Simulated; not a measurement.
# SnS4Ag2Hg, PBE: a self-consistent calculation at fixed positions

Program: an electronic-structure code (development build), plane waves with its own PAW datasets. The cell is a known structure type with other elements put in, at an estimated volume. It was generated, and needn't be a real material.

## Input

Lengths are in Å, energies in eV and positions fractional. Keys for the starting density, mixing and convergence are left out.

```yaml
crystal:
  lattice:
    - [0.0, 5.694061, 0.0]
    - [5.694061, 0.0, 0.0]
    - [2.84703, 2.84703, -5.576981]
  atoms:
    - { symbol: Sn, position: [0.5, 0.5, 0.0] }
    - { symbol: S, position: [0.3973, 0.3973, 0.7236] }
    - { symbol: S, position: [0.6027, 0.1209, 0.2764] }
    - { symbol: S, position: [0.8791, 0.8791, 0.7236] }
    - { symbol: S, position: [0.1209, 0.6027, 0.2764] }
    - { symbol: Ag, position: [0.75, 0.25, 0.5] }
    - { symbol: Ag, position: [0.25, 0.75, 0.5] }
    - { symbol: Hg, position: [0.0, 0.0, 0.0] }
kpoints:
  mp_grid: { grid: [4, 4, 3], shift: [0.0, 0.0, 0.0] }
magnetization:
  spin_polarized: false
scf:
  occupations: { method: gaussian, width: 0.2136 }
  lower_state_search: "off"
hamiltonian:
  pseudopotentials: { kind: paw }
  xc: pbe
basis:
  ecutwfc: 420
```

## Result

- Free energy: -38627.9963 eV per cell, -4828.4995 eV per atom (its zero depends on the PAW datasets)
- Energy extrapolated to zero smearing: -38627.9910 eV per cell
- Valence electrons: 96
- k-points at the start of the run: 17
- Spin: not polarised

Electrons near each atom are the smooth valence density's integral over a sphere (radii in Å: Sn 1.40, S 1.32, Ag 1.40, Hg 1.40). The spheres may overlap, only waves up to 11 Å⁻¹ are summed, and the values aren't ionic charges.

| Atom | Electrons |
|---|---|
| Sn 1 | 12.27 |
| S 2 | 5.46 |
| S 3 | 5.46 |
| S 4 | 5.46 |
| S 5 | 5.46 |
| Ag 6 | 18.38 |
| Ag 7 | 18.38 |
| Hg 8 | 18.56 |

Long-wave Fourier components of the smooth valence density, as its integral over the cell times exp(-iG·r), in electrons:

| h k l | d, Å | Re | Im |
|---|---|---|---|
| 0 0 1 | 5.577 | -7.77 | 0.00 |
| 0 1 0 | 5.072 | 4.91 | 0.00 |
| 0 1 1 | 5.072 | 4.91 | 0.00 |
| 1 0 0 | 5.072 | 4.91 | 0.00 |
| 1 0 1 | 5.072 | 4.91 | 0.00 |
| 1 1 1 | 4.026 | -4.88 | 0.00 |
| 1 -1 0 | 4.026 | -4.88 | 0.00 |
| 1 1 0 | 3.264 | 48.7 | 11.8 |
| 1 1 2 | 3.264 | 48.7 | -11.8 |
| 1 -1 1 | 3.264 | 48.7 | 11.8 |
| 1 -1 -1 | 3.264 | 48.7 | -11.8 |
| 0 1 2 | 3.113 | 5.14 | 0.00 |
| 0 1 -1 | 3.113 | 5.14 | 0.00 |
| 1 0 2 | 3.113 | 5.14 | 0.00 |

This state isn't known to be the ground state.
